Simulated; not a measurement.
# Au3B3Mg3, PBEsol with spin-orbit coupling: a self-consistent calculation at fixed positions

Program: an electronic-structure code (development build), plane waves with its own PAW datasets. The cell is a known structure type with other elements put in, at an estimated volume. It was generated, and needn't be a real material.

## Input

Lengths are in Å, energies in eV and positions fractional. Keys for the starting density, mixing and convergence are left out.

```yaml
crystal:
  lattice:
    - [6.69501, 0.0, 0.0]
    - [-3.347505, 5.79805, 0.0]
    - [0.0, 0.0, 3.065555]
  atoms:
    - { symbol: Au, position: [0.0, 0.0, 0.0] }
    - { symbol: Au, position: [0.3333, 0.6667, 0.5] }
    - { symbol: Au, position: [0.6667, 0.3333, 0.5] }
    - { symbol: B, position: [0.2816, 0.0, 0.5] }
    - { symbol: B, position: [0.7184, 0.7184, 0.5] }
    - { symbol: B, position: [0.0, 0.2816, 0.5] }
    - { symbol: Mg, position: [0.6152, 0.0, 0.0] }
    - { symbol: Mg, position: [0.3848, 0.3848, 0.0] }
    - { symbol: Mg, position: [0.0, 0.6152, 0.0] }
kpoints:
  mp_grid: { grid: [3, 3, 6], shift: [0.0, 0.0, 0.0] }
magnetization:
  noncollinear: true
  spin_orbit: true
scf:
  occupations: { method: fermi_dirac }
hamiltonian:
  pseudopotentials: { kind: paw_fr }
  xc: pbesol
basis:
  ecutwfc: 420
```

## Result

- Free energy: -45323.1462 eV per cell, -5035.9051 eV per atom (its zero depends on the PAW datasets)
- Energy extrapolated to zero smearing: -45323.1069 eV per cell
- Valence electrons: 96
- k-points at the start of the run: 16
- Spin: spinor wavefunctions, with every site's spin moment under 0.01 μB

Electrons near each atom are the smooth valence density's integral over a sphere (radii in Å: Au 1.40, B 1.15, Mg 1.40). The spheres may overlap, only waves up to 11 Å⁻¹ are summed, and the values aren't ionic charges.

| Atom | Electrons |
|---|---|
| Au 1 | 18.12 |
| Au 2 | 18.23 |
| Au 3 | 18.23 |
| B 4 | 2.46 |
| B 5 | 2.46 |
| B 6 | 2.46 |
| Mg 7 | 9.45 |
| Mg 8 | 9.45 |
| Mg 9 | 9.45 |

Long-wave Fourier components of the smooth valence density, as its integral over the cell times exp(-iG·r), in electrons:

| h k l | d, Å | Re | Im |
|---|---|---|---|
| 1 0 0 | 5.798 | -2.99 | 0.00 |
| 0 1 0 | 5.798 | -2.99 | 0.00 |
| 1 -1 0 | 5.798 | -3.01 | 0.00 |
| 1 1 0 | 3.348 | 25.9 | 13.7 |
| 2 -1 0 | 3.348 | 25.9 | -13.7 |
| 1 -2 0 | 3.348 | 25.9 | 13.7 |
| 0 0 1 | 3.066 | 5.53 | 0.00 |
| 2 0 0 | 2.899 | 7.61 | 0.00 |
| 0 2 0 | 2.899 | 7.61 | 0.00 |
| 2 -2 0 | 2.899 | 7.63 | 0.00 |
| 1 0 1 | 2.710 | 17.1 | 0.00 |
| 1 0 -1 | 2.710 | 17.1 | 0.00 |
| 0 1 1 | 2.710 | 17.1 | 0.00 |
| 0 1 -1 | 2.710 | 17.1 | 0.00 |

This state isn't known to be the ground state.
